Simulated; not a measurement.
# SnMn3N, r2SCANh: a self-consistent calculation at fixed positions

Program: an electronic-structure code (development build), plane waves with its own PAW datasets. The cell matches entry 1009050 of the Crystallography Open Database, at 1.033 times its volume per atom.

## Input

Lengths are in Å, energies in eV and positions fractional. Keys for the starting density, mixing and convergence are left out.

```yaml
crystal:
  lattice:
    - [4.104221, 0.0, 0.0]
    - [0.0, 4.104221, 0.0]
    - [0.0, 0.0, 4.104221]
  atoms:
    - { symbol: Sn, position: [0.0, 0.0, 0.0] }
    - { symbol: Mn, position: [0.0, 0.5, 0.5], spin: 4.5 }
    - { symbol: Mn, position: [0.5, 0.0, 0.5], spin: 4.5 }
    - { symbol: Mn, position: [0.5, 0.5, 0.0], spin: 4.5 }
    - { symbol: "N", position: [0.5, 0.5, 0.5] }
kpoints:
  mp_grid: { grid: [3, 3, 3], shift: [0, 0, 0] }
magnetization:
  spin_polarized: true
scf:
  occupations: { method: fermi_dirac }
hamiltonian:
  pseudopotentials: { kind: paw }
  xc: r2scanh
basis:
  ecutwfc: 500
```

## Result

The hybrid ran on the mesh above. Its free energy and density were then corrected to a 5×5×5 mesh, by adding the change that an r2SCAN run showed between the two meshes.

- Free energy: -18134.9571 eV per cell, -3626.9914 eV per atom (its zero depends on the PAW datasets)
- Valence electrons: 64
- Spin: collinear
- Total spin moment of the cell: about 4.0 μB

Electrons near each atom are the smooth valence density's integral over a sphere (radii in Å: Sn 1.40, Mn 1.40, N 1.02). The spheres may overlap, only waves up to 11 Å⁻¹ are summed, and the values aren't ionic charges. The spin moments are the program's own, from other spheres that don't overlap.

| Atom | Electrons | Spin moment, μB |
|---|---|---|
| Sn 1 | 12.53 | -0.09 |
| Mn 2 | 14.53 | -3.44 |
| Mn 3 | 14.49 | 3.54 |
| Mn 4 | 14.49 | 3.54 |
| N 5 | 5.07 | -0.02 |

Long-wave Fourier components of the smooth valence density, as its integral over the cell times exp(-iG·r), in electrons:

| h k l | d, Å | Re | Im |
|---|---|---|---|
| 0 0 1 | 4.104 | -5.93 | 0.00 |
| 0 1 0 | 4.104 | -5.93 | 0.00 |
| 1 0 0 | 4.104 | -5.83 | 0.00 |
| 0 1 1 | 2.902 | 1.12 | 0.00 |
| 0 1 -1 | 2.902 | 1.12 | 0.00 |
| 1 0 1 | 2.902 | 1.12 | 0.00 |
| 1 0 -1 | 2.902 | 1.12 | 0.00 |
| 1 1 0 | 2.902 | 1.12 | 0.00 |
| 1 -1 0 | 2.902 | 1.12 | 0.00 |
| 1 1 1 | 2.370 | 30.0 | 0.00 |
| 1 1 -1 | 2.370 | 30.0 | 0.00 |
| 1 -1 1 | 2.370 | 30.0 | 0.00 |
| 1 -1 -1 | 2.370 | 30.0 | 0.00 |
| 0 0 2 | 2.052 | 30.8 | 0.00 |

This state isn't known to be the ground state.
